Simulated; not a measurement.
# Bi2Hg3Ge8F2, a composed functional: a self-consistent calculation at fixed positions

Program: an electronic-structure code (development build), plane waves with its own PAW datasets. The cell is a known structure type with other elements put in, then strained and with its atoms displaced. It was generated, and needn't be a real material.

## Input

Lengths are in Å, energies in eV and positions fractional. Keys for the starting density, mixing and convergence are left out.

```yaml
crystal:
  lattice:
    - [0.008002, 6.540192, 0.042276]
    - [5.873563, -3.263085, 0.078136]
    - [3.645717, -0.042895, -7.190359]
  atoms:
    - { symbol: Bi, position: [0.11043, 0.244672, 0.581507] }
    - { symbol: Bi, position: [0.854413, 0.743362, 0.424939] }
    - { symbol: Hg, position: [0.48782, 0.495964, 0.998595] }
    - { symbol: Hg, position: [0.986541, 0.497167, 0.992457] }
    - { symbol: Hg, position: [0.490148, 0.005195, 0.001384] }
    - { symbol: Ge, position: [0.749186, 0.98616, 0.507868] }
    - { symbol: Ge, position: [0.245088, 0.007913, 0.501607] }
    - { symbol: Ge, position: [0.465962, 0.378566, 0.709603] }
    - { symbol: Ge, position: [0.063187, 0.620186, 0.286893] }
    - { symbol: Ge, position: [0.552091, 0.606862, 0.282246] }
    - { symbol: Ge, position: [0.928165, 0.358103, 0.70746] }
    - { symbol: Ge, position: [0.956043, 0.901027, 0.856985] }
    - { symbol: Ge, position: [0.0526, 0.082071, 0.160922] }
    - { symbol: F, position: [0.63311, 0.264507, 0.125155] }
    - { symbol: F, position: [0.386572, 0.752572, 0.864155] }
kpoints:
  mp_grid: { grid: [3, 4, 3], shift: [0.5, 0.0, 0.0] }
magnetization:
  spin_polarized: false
scf:
  occupations: { method: fermi_dirac, width: 0.0176 }
  lower_state_search: "off"
hamiltonian:
  pseudopotentials: { kind: paw }
  xc: { exchange: { slater: 0.49, pbe: 0.51 }, correlation: lyp }
basis:
  ecutwfc: 420
```

## Result

- Free energy: -100669.2850 eV per cell, -6711.2857 eV per atom (its zero depends on the PAW datasets)
- Energy extrapolated to zero smearing: -100669.2798 eV per cell
- Valence electrons: 216
- k-points at the start of the run: 19
- Spin: not polarised

Electrons near each atom are the smooth valence density's integral over a sphere (radii in Å: Bi 1.40, Hg 1.40, Ge 1.40, F 0.96). The spheres may overlap, only waves up to 11 Å⁻¹ are summed, and the values aren't ionic charges.

| Atom | Electrons |
|---|---|
| Bi 1 | 13.85 |
| Bi 2 | 13.80 |
| Hg 3 | 18.85 |
| Hg 4 | 18.78 |
| Hg 5 | 18.66 |
| Ge 6 | 13.17 |
| Ge 7 | 12.97 |
| Ge 8 | 13.10 |
| Ge 9 | 13.03 |
| Ge 10 | 13.21 |
| Ge 11 | 13.38 |
| Ge 12 | 13.22 |
| Ge 13 | 13.31 |
| F 14 | 6.78 |
| F 15 | 6.73 |

Long-wave Fourier components of the smooth valence density, as its integral over the cell times exp(-iG·r), in electrons:

| h k l | d, Å | Re | Im |
|---|---|---|---|
| 0 0 1 | 7.250 | 17.6 | 1.32 |
| 0 1 1 | 5.591 | 2.49 | 1.53 |
| 1 0 0 | 5.582 | 12.6 | 2.80 |
| 1 -1 0 | 5.542 | 16.4 | -3.78 |
| 0 1 0 | 5.287 | -7.55 | -1.67 |
| 1 -1 -1 | 5.023 | -16.1 | -1.17 |
| 1 0 1 | 4.984 | -19.4 | -2.32 |
| 1 0 -1 | 4.017 | -25.5 | -2.32 |
| 1 -1 1 | 3.967 | -30.2 | -6.02 |
| 0 1 2 | 3.885 | -24.8 | -1.66 |
| 0 0 2 | 3.625 | 28.6 | -1.21 |
| 0 1 -1 | 3.590 | -37.5 | -0.99 |
| 1 -1 -2 | 3.435 | -18.6 | -1.06 |
| 1 0 2 | 3.401 | -17.2 | 1.13 |

This state isn't known to be the ground state.
